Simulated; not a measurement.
# Hg4O6Rb3, a composed functional: a self-consistent calculation at fixed positions

Program: an electronic-structure code (development build), plane waves with its own PAW datasets. The cell is a crystal's, with a point defect. It was generated, and needn't be a real material.

## Input

Lengths are in Å, energies in eV and positions fractional. Keys for the starting density, mixing and convergence are left out.

```yaml
crystal:
  lattice:
    - [6.773477, 0.02479, 0.049311]
    - [0.025972, 7.017193, 0.038704]
    - [-3.002007, 0.022924, 6.230628]
  atoms:
    - { symbol: Hg, position: [0.33814, 0.117916, 0.045483] }
    - { symbol: Hg, position: [0.643975, 0.646262, 0.44049] }
    - { symbol: Hg, position: [0.649408, 0.866241, 0.891465] }
    - { symbol: Hg, position: [0.341041, 0.377199, 0.569205] }
    - { symbol: O, position: [0.409564, 0.379888, 0.273332] }
    - { symbol: O, position: [0.598103, 0.918519, 0.226048] }
    - { symbol: O, position: [0.576676, 0.609393, 0.734901] }
    - { symbol: O, position: [0.386828, 0.135359, 0.784346] }
    - { symbol: Rb, position: [0.131003, 0.854694, 0.396491] }
    - { symbol: Rb, position: [0.823734, 0.13828, 0.576674] }
    - { symbol: Rb, position: [0.228563, 0.67805, 0.947052] }
    - { symbol: O, position: [0.998187, 0.984148, 0.967878] }
    - { symbol: O, position: [0.980672, 0.514996, 0.483235] }
kpoints:
  mp_grid: { grid: [3, 3, 3], shift: [0.0, 0.5, 0.5] }
magnetization:
  spin_polarized: false
scf:
  occupations: { method: fermi_dirac }
  lower_state_search: "off"
hamiltonian:
  pseudopotentials: { kind: paw }
  xc: { exchange: { rpw86: 0.68, rpbe: 0.32 }, correlation: pbe }
basis:
  ecutwfc: 420
```

## Result

- Free energy: -68798.5572 eV per cell, -5292.1967 eV per atom (its zero depends on the PAW datasets)
- Energy extrapolated to zero smearing: -68798.4176 eV per cell
- Valence electrons: 143
- k-points at the start of the run: 14
- Spin: not polarised

Electrons near each atom are the smooth valence density's integral over a sphere (radii in Å: Hg 1.40, O 0.95, Rb 1.40). The spheres may overlap, only waves up to 11 Å⁻¹ are summed, and the values aren't ionic charges.

| Atom | Electrons |
|---|---|
| Hg 1 | 18.71 |
| Hg 2 | 18.46 |
| Hg 3 | 18.54 |
| Hg 4 | 18.51 |
| O 5 | 5.45 |
| O 6 | 5.50 |
| O 7 | 5.54 |
| O 8 | 5.58 |
| Rb 9 | 7.48 |
| Rb 10 | 7.49 |
| Rb 11 | 7.50 |
| O 12 | 5.48 |
| O 13 | 5.41 |

Long-wave Fourier components of the smooth valence density, as its integral over the cell times exp(-iG·r), in electrons:

| h k l | d, Å | Re | Im |
|---|---|---|---|
| 0 1 0 | 7.017 | 7.75 | 9.24 |
| 0 0 1 | 6.252 | -6.43 | 8.87 |
| 1 0 0 | 6.123 | -38.2 | -7.64 |
| 1 0 -1 | 5.781 | -0.06 | -7.13 |
| 0 1 1 | 4.693 | 45.0 | 3.58 |
| 0 1 -1 | 4.643 | 41.8 | 1.43 |
| 1 1 0 | 4.640 | -28.6 | 4.86 |
| 1 -1 0 | 4.588 | 36.8 | 3.30 |
| 1 1 -1 | 4.463 | -11.1 | 1.59 |
| 1 -1 -1 | 4.460 | -2.49 | -7.85 |
| 1 0 1 | 3.662 | -6.20 | -12.3 |
| 0 2 0 | 3.508 | 4.11 | -3.98 |
| 1 0 -2 | 3.443 | 28.7 | -8.09 |
| 2 0 -1 | 3.379 | 0.99 | 5.26 |

This state isn't known to be the ground state.
